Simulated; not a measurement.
# ErS2Tl, a composed functional: a self-consistent calculation at fixed positions

Program: an electronic-structure code (development build), plane waves with its own PAW datasets. The cell matches entry 1537499 of the Crystallography Open Database, at 1.049 times its volume per atom.

## Input

Lengths are in Å, energies in eV and positions fractional. Keys for the starting density, mixing and convergence are left out.

```yaml
crystal:
  lattice:
    - [2.011684, 3.484338, 0.0]
    - [-2.011684, 3.484338, 0.0]
    - [-2.011684, 1.161443, 7.609854]
  atoms:
    - { symbol: Er, position: [0.0, 0.0, 0.0] }
    - { symbol: S, position: [0.264, 0.472, 0.792] }
    - { symbol: S, position: [0.736, 0.528, 0.208] }
    - { symbol: Tl, position: [0.5, 0.0, 0.5] }
kpoints:
  mp_grid: { grid: [5, 5, 3], shift: [0.0, 0.0, 0.0] }
magnetization:
  spin_polarized: false
scf:
  occupations: { method: fermi_dirac }
  lower_state_search: standard
hamiltonian:
  pseudopotentials: { kind: paw }
  xc: { exchange: r2scan, correlation: pbe }
basis:
  ecutwfc: 500
```

## Result

- Free energy: -25369.3767 eV per cell, -6342.3442 eV per atom (its zero depends on the PAW datasets)
- Energy extrapolated to zero smearing: -25369.1893 eV per cell
- Valence electrons: 47
- k-points at the start of the run: 24
- Spin: not polarised

Electrons near each atom are the smooth valence density's integral over a sphere (radii in Å: Er 1.40, S 1.32, Tl 1.40). The spheres may overlap, only waves up to 11 Å⁻¹ are summed, and the values aren't ionic charges.

| Atom | Electrons |
|---|---|
| Er 1 | 19.79 |
| S 2 | 5.34 |
| S 3 | 5.34 |
| Tl 4 | 11.13 |

Long-wave Fourier components of the smooth valence density, as its integral over the cell times exp(-iG·r), in electrons:

| h k l | d, Å | Re | Im |
|---|---|---|---|
| 0 0 1 | 7.610 | 11.5 | 0.00 |
| 0 0 2 | 3.805 | 18.5 | 0.00 |
| 1 1 0 | 3.445 | 7.13 | 0.00 |
| 0 1 1 | 3.445 | 7.13 | 0.00 |
| 1 0 0 | 3.445 | 7.13 | 0.00 |
| 1 1 1 | 3.333 | 16.8 | 0.00 |
| 1 0 -1 | 3.333 | 16.8 | 0.00 |
| 0 1 0 | 3.333 | 16.9 | 0.00 |
| 1 1 -1 | 2.974 | 26.2 | 0.00 |
| 0 1 2 | 2.974 | 26.2 | 0.00 |
| 1 0 1 | 2.974 | 26.2 | 0.00 |
| 1 0 -2 | 2.770 | 5.36 | 0.00 |
| 0 1 -1 | 2.770 | 5.36 | 0.00 |
| 1 1 2 | 2.770 | 5.36 | 0.00 |

This state isn't known to be the ground state.
